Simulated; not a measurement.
# Hf2F8, a composed functional: a self-consistent calculation at fixed positions

Program: an electronic-structure code (development build), plane waves with its own PAW datasets. The cell is a known structure type with other elements put in, then strained and with its atoms displaced. It was generated, and needn't be a real material.

## Input

Lengths are in Å, energies in eV and positions fractional. Keys for the starting density, mixing and convergence are left out.

```yaml
crystal:
  lattice:
    - [5.035167, -0.052367, 0.094195]
    - [-0.061057, 5.913761, 0.056761]
    - [-1.523209, 0.061841, 4.656886]
  atoms:
    - { symbol: Hf, position: [0.496554, 0.330297, 0.249048] }
    - { symbol: Hf, position: [0.529412, 0.660896, 0.756361] }
    - { symbol: F, position: [0.275986, 0.61064, 0.002272] }
    - { symbol: F, position: [0.710341, 0.616812, 0.496022] }
    - { symbol: F, position: [0.720273, 0.388849, 0.984364] }
    - { symbol: F, position: [0.292193, 0.397059, 0.505321] }
    - { symbol: F, position: [0.247808, 0.129419, 0.028707] }
    - { symbol: F, position: [0.761289, 0.15526, 0.485541] }
    - { symbol: F, position: [0.752136, 0.859057, 0.970934] }
    - { symbol: F, position: [0.23801, 0.85641, 0.518456] }
kpoints:
  mp_grid: { grid: [4, 3, 4], shift: [0.5, 0.0, 0.5] }
magnetization:
  spin_polarized: false
scf:
  occupations: { method: fermi_dirac }
  lower_state_search: "off"
hamiltonian:
  pseudopotentials: { kind: paw }
  xc: { exchange: r2scan, correlation: pbe }
basis:
  ecutwfc: 500
```

## Result

- Free energy: -37953.7664 eV per cell, -3795.3766 eV per atom (its zero depends on the PAW datasets)
- Energy extrapolated to zero smearing: -37953.7664 eV per cell
- Valence electrons: 108
- k-points at the start of the run: 24
- Spin: not polarised

Electrons near each atom are the smooth valence density's integral over a sphere (radii in Å: Hf 1.40, F 0.96). The spheres may overlap, only waves up to 11 Å⁻¹ are summed, and the values aren't ionic charges.

| Atom | Electrons |
|---|---|
| Hf 1 | 25.18 |
| Hf 2 | 25.46 |
| F 3 | 6.82 |
| F 4 | 6.93 |
| F 5 | 6.86 |
| F 6 | 6.88 |
| F 7 | 6.82 |
| F 8 | 6.85 |
| F 9 | 6.91 |
| F 10 | 6.77 |

Long-wave Fourier components of the smooth valence density, as the integral over the cell of the density times exp(-iG·r), in electrons:

| h k l | d, Å | Re | Im |
|---|---|---|---|
| 0 1 0 | 5.912 | -26.6 | -0.11 |
| 1 0 0 | 4.815 | -46.8 | 3.30 |
| 0 0 1 | 4.684 | 0.76 | 0.77 |
| 1 0 -1 | 3.992 | 4.73 | -0.17 |
| 1 -1 0 | 3.759 | 26.8 | -2.93 |
| 1 1 0 | 3.708 | 21.8 | -1.19 |
| 0 1 1 | 3.707 | -35.0 | -0.59 |
| 0 1 -1 | 3.636 | 35.4 | 1.96 |
| 1 -1 -1 | 3.353 | 32.7 | -2.89 |
| 1 1 -1 | 3.266 | -36.8 | 0.72 |
| 0 2 0 | 2.956 | -17.4 | -0.94 |
| 1 0 1 | 2.953 | -5.23 | 0.23 |
| 1 1 1 | 2.646 | 24.6 | -1.80 |
| 1 -1 1 | 2.638 | -23.0 | 2.72 |

This state isn't known to be the ground state.
